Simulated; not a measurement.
# O8Cd4Sn2Pd, PBEsol: a self-consistent calculation at fixed positions

Program: an electronic-structure code (development build), plane waves with its own PAW datasets. The cell is a crystal's, with a point defect. It was generated, and needn't be a real material.

## Input

Lengths are in Å, energies in eV and positions fractional. Keys for the starting density, mixing and convergence are left out.

```yaml
crystal:
  lattice:
    - [5.698551, -0.001803, -0.058707]
    - [-0.003215, 10.17917, 0.020105]
    - [-0.033799, 0.006492, 3.307307]
  atoms:
    - { symbol: O, position: [0.357706, 0.312194, 0.006413] }
    - { symbol: O, position: [0.638049, 0.692261, 0.960769] }
    - { symbol: O, position: [0.890214, 0.18797, 0.018912] }
    - { symbol: O, position: [0.11756, 0.808162, 0.028898] }
    - { symbol: Cd, position: [0.077126, 0.317459, 0.52146] }
    - { symbol: Cd, position: [0.919756, 0.690865, 0.499919] }
    - { symbol: Cd, position: [0.543904, 0.1715, 0.496007] }
    - { symbol: Cd, position: [0.426642, 0.818097, 0.477415] }
    - { symbol: Sn, position: [0.986867, 0.003803, 0.947717] }
    - { symbol: Sn, position: [0.51016, 0.497981, 0.029501] }
    - { symbol: O, position: [0.227655, 0.056772, 0.54479] }
    - { symbol: O, position: [0.798265, 0.959108, 0.503433] }
    - { symbol: O, position: [0.711251, 0.451171, 0.524574] }
    - { symbol: O, position: [0.287571, 0.545485, 0.504448] }
    - { symbol: Pd, position: [0.727522, 0.845089, 0.004258] }
kpoints:
  mp_grid: { grid: [3, 2, 5], shift: [0.0, 0.5, 0.0] }
magnetization:
  spin_polarized: false
scf:
  occupations: { method: fermi_dirac }
  lower_state_search: "off"
hamiltonian:
  pseudopotentials: { kind: paw }
  xc: pbesol
total_charge: -2
basis:
  ecutwfc: 420
```

## Result

- Free energy: -55989.0071 eV per cell, -3732.6005 eV per atom (its zero depends on the PAW datasets)
- Energy extrapolated to zero smearing: -55988.9771 eV per cell
- Valence electrons: 176
- k-points at the start of the run: 15
- Spin: not polarised

Electrons near each atom are the smooth valence density's integral over a sphere (radii in Å: O 0.95, Cd 1.40, Sn 1.40, Pd 1.40). The spheres may overlap, only waves up to 11 Å⁻¹ are summed, and the values aren't ionic charges.

| Atom | Electrons |
|---|---|
| O 1 | 5.66 |
| O 2 | 6.05 |
| O 3 | 5.67 |
| O 4 | 5.68 |
| Cd 5 | 18.74 |
| Cd 6 | 19.00 |
| Cd 7 | 18.74 |
| Cd 8 | 19.10 |
| Sn 9 | 13.47 |
| Sn 10 | 12.76 |
| O 11 | 5.69 |
| O 12 | 5.92 |
| O 13 | 5.69 |
| O 14 | 5.64 |
| Pd 15 | 19.44 |

Long-wave Fourier components of the smooth valence density, as its integral over the cell times exp(-iG·r), in electrons:

| h k l | d, Å | Re | Im |
|---|---|---|---|
| 0 1 0 | 10.179 | 11.9 | 14.2 |
| 1 0 0 | 5.698 | -2.87 | 14.0 |
| 0 2 0 | 5.090 | -25.8 | 13.2 |
| 1 -1 0 | 4.973 | 23.0 | 9.50 |
| 1 1 0 | 4.971 | -12.1 | 6.87 |
| 1 -2 0 | 3.797 | -7.27 | -2.04 |
| 1 2 0 | 3.795 | 3.15 | -1.29 |
| 0 3 0 | 3.393 | -14.3 | -4.68 |
| 0 0 1 | 3.307 | -27.6 | 2.24 |
| 0 1 1 | 3.149 | 8.40 | 11.4 |
| 0 1 -1 | 3.141 | 2.07 | 7.41 |
| 1 -3 0 | 2.916 | 53.8 | -8.41 |
| 1 3 0 | 2.914 | 54.7 | -7.64 |
| 1 0 -1 | 2.886 | 0.85 | 8.00 |

This state isn't known to be the ground state.
